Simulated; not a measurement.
# CaB6, PBE: a self-consistent calculation at fixed positions

Program: an electronic-structure code (development build), plane waves with its own PAW datasets. The cell is strained, with displaced atoms. It was generated, and needn't be a real material.

## Input

Lengths are in Å, energies in eV and positions fractional. Keys for the starting density, mixing and convergence are left out.

```yaml
crystal:
  lattice:
    - [4.164768, -0.095318, -0.009991]
    - [-0.095318, 4.058162, -0.04348]
    - [-0.009991, -0.04348, 3.983701]
  atoms:
    - { symbol: Ca, position: [0.012955, 0.029571, 0.965667] }
    - { symbol: B, position: [0.482756, 0.489997, 0.233384] }
    - { symbol: B, position: [0.523524, 0.501788, 0.79514] }
    - { symbol: B, position: [0.217064, 0.512376, 0.468763] }
    - { symbol: B, position: [0.756645, 0.524311, 0.492096] }
    - { symbol: B, position: [0.467224, 0.213989, 0.474834] }
    - { symbol: B, position: [0.475412, 0.820945, 0.509175] }
kpoints:
  mp_grid: { grid: [4, 5, 5], shift: [0.0, 0.5, 0.0] }
magnetization:
  spin_polarized: false
scf:
  occupations: { method: fermi_dirac }
  lower_state_search: "off"
hamiltonian:
  pseudopotentials: { kind: paw }
  xc: pbe
basis:
  ecutwfc: 420
```

## Result

- Free energy: -2752.5752 eV per cell, -393.2250 eV per atom (its zero depends on the PAW datasets)
- Energy extrapolated to zero smearing: -2752.5730 eV per cell
- Valence electrons: 28
- k-points at the start of the run: 51
- Spin: not polarised

Electrons near each atom are the smooth valence density's integral over a sphere (radii in Å: Ca 1.40, B 1.15). The spheres may overlap, only waves up to 11 Å⁻¹ are summed, and the values aren't ionic charges.

| Atom | Electrons |
|---|---|
| Ca 1 | 8.40 |
| B 2 | 4.37 |
| B 3 | 3.68 |
| B 4 | 3.91 |
| B 5 | 3.88 |
| B 6 | 4.09 |
| B 7 | 3.79 |

Long-wave Fourier components of the smooth valence density, as its integral over the cell times exp(-iG·r), in electrons:

| h k l | d, Å | Re | Im |
|---|---|---|---|
| 1 0 0 | 4.161 | -0.73 | -1.22 |
| 0 1 0 | 4.054 | -0.06 | -1.09 |
| 0 0 1 | 3.983 | -0.51 | 0.69 |
| 1 -1 0 | 2.974 | 7.34 | 0.08 |
| 1 0 -1 | 2.885 | 7.55 | -1.30 |
| 0 1 -1 | 2.873 | 6.56 | -2.77 |
| 1 0 1 | 2.869 | 6.60 | 1.43 |
| 1 1 0 | 2.839 | 6.42 | -1.42 |
| 0 1 1 | 2.811 | 6.16 | 0.36 |
| 1 -1 1 | 2.397 | 5.55 | 1.55 |
| 1 -1 -1 | 2.369 | 5.39 | -0.21 |
| 1 1 -1 | 2.333 | 4.49 | -1.99 |
| 1 1 1 | 2.291 | 6.12 | -0.22 |
| 2 0 0 | 2.081 | 4.94 | -0.38 |

This state isn't known to be the ground state.
